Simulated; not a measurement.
# In4S8Mn2, a composed functional: a self-consistent calculation at fixed positions

Program: an electronic-structure code (development build), plane waves with its own PAW datasets. The cell is disordered. It was generated, and needn't be a real material.

## Input

Lengths are in Å, energies in eV and positions fractional. Keys for the starting density, mixing and convergence are left out.

```yaml
crystal:
  lattice:
    - [6.521552, -0.706703, 0.924675]
    - [0.027464, 7.097004, -0.863786]
    - [1.499682, -1.14271, 7.917053]
  atoms:
    - { symbol: In, position: [0.276167, 0.987768, 0.958207] }
    - { symbol: In, position: [0.376074, 0.825686, 0.501619] }
    - { symbol: In, position: [0.034465, 0.77921, 0.285234] }
    - { symbol: In, position: [0.76762, 0.135766, 0.529721] }
    - { symbol: S, position: [0.899682, 0.104096, 0.838676] }
    - { symbol: S, position: [0.177243, 0.363796, 0.486232] }
    - { symbol: S, position: [0.571813, 0.483667, 0.52102] }
    - { symbol: S, position: [0.315526, 0.230977, 0.708064] }
    - { symbol: S, position: [0.504966, 0.169305, 0.217866] }
    - { symbol: S, position: [0.368012, 0.501235, 0.194048] }
    - { symbol: S, position: [0.595423, 0.794486, 0.044802] }
    - { symbol: S, position: [0.634827, 0.415801, 0.868064] }
    - { symbol: Mn, position: [0.942943, 0.323781, 0.187332] }
    - { symbol: Mn, position: [0.057593, 0.56875, 0.881596] }
kpoints:
  mp_grid: { grid: [3, 3, 3], shift: [0.5, 0.5, 0.5] }
magnetization:
  spin_polarized: false
scf:
  occupations: { method: fermi_dirac, width: 0.0165 }
  lower_state_search: "off"
hamiltonian:
  pseudopotentials: { kind: paw }
  xc: { exchange: { pbe: 0.56, rpw86: 0.44 }, correlation: lyp }
basis:
  ecutwfc: 420
```

## Result

- Free energy: -37547.3355 eV per cell, -2681.9525 eV per atom (its zero depends on the PAW datasets)
- Energy extrapolated to zero smearing: -37547.3233 eV per cell
- Valence electrons: 130
- k-points at the start of the run: 14
- Spin: not polarised

Electrons near each atom are the smooth valence density's integral over a sphere (radii in Å: In 1.40, S 1.32, Mn 1.40). The spheres may overlap, only waves up to 11 Å⁻¹ are summed, and the values aren't ionic charges.

| Atom | Electrons |
|---|---|
| In 1 | 11.29 |
| In 2 | 11.30 |
| In 3 | 11.32 |
| In 4 | 11.33 |
| S 5 | 4.98 |
| S 6 | 5.04 |
| S 7 | 5.04 |
| S 8 | 5.08 |
| S 9 | 5.02 |
| S 10 | 5.04 |
| S 11 | 4.99 |
| S 12 | 5.00 |
| Mn 13 | 13.79 |
| Mn 14 | 13.75 |

Long-wave Fourier components of the smooth valence density, as its integral over the cell times exp(-iG·r), in electrons:

| h k l | d, Å | Re | Im |
|---|---|---|---|
| 0 0 1 | 7.468 | 3.67 | -7.37 |
| 0 1 0 | 6.906 | -1.88 | -7.55 |
| 1 0 0 | 6.244 | 11.8 | -10.9 |
| 0 1 -1 | 5.781 | -8.71 | 0.37 |
| 1 0 1 | 5.764 | 15.4 | -12.4 |
| 1 -1 1 | 4.977 | 0.66 | -9.55 |
| 1 -1 0 | 4.720 | -27.8 | 1.42 |
| 0 1 1 | 4.571 | -4.37 | 3.16 |
| 1 1 0 | 4.548 | 5.68 | -4.63 |
| 1 0 -1 | 4.186 | 9.86 | 0.62 |
| 1 1 1 | 4.024 | -16.8 | -10.4 |
| 1 0 2 | 3.769 | -10.5 | 8.76 |
| 1 1 -1 | 3.759 | -13.1 | -2.98 |
| 1 -1 2 | 3.734 | 8.91 | 2.91 |

This state isn't known to be the ground state.
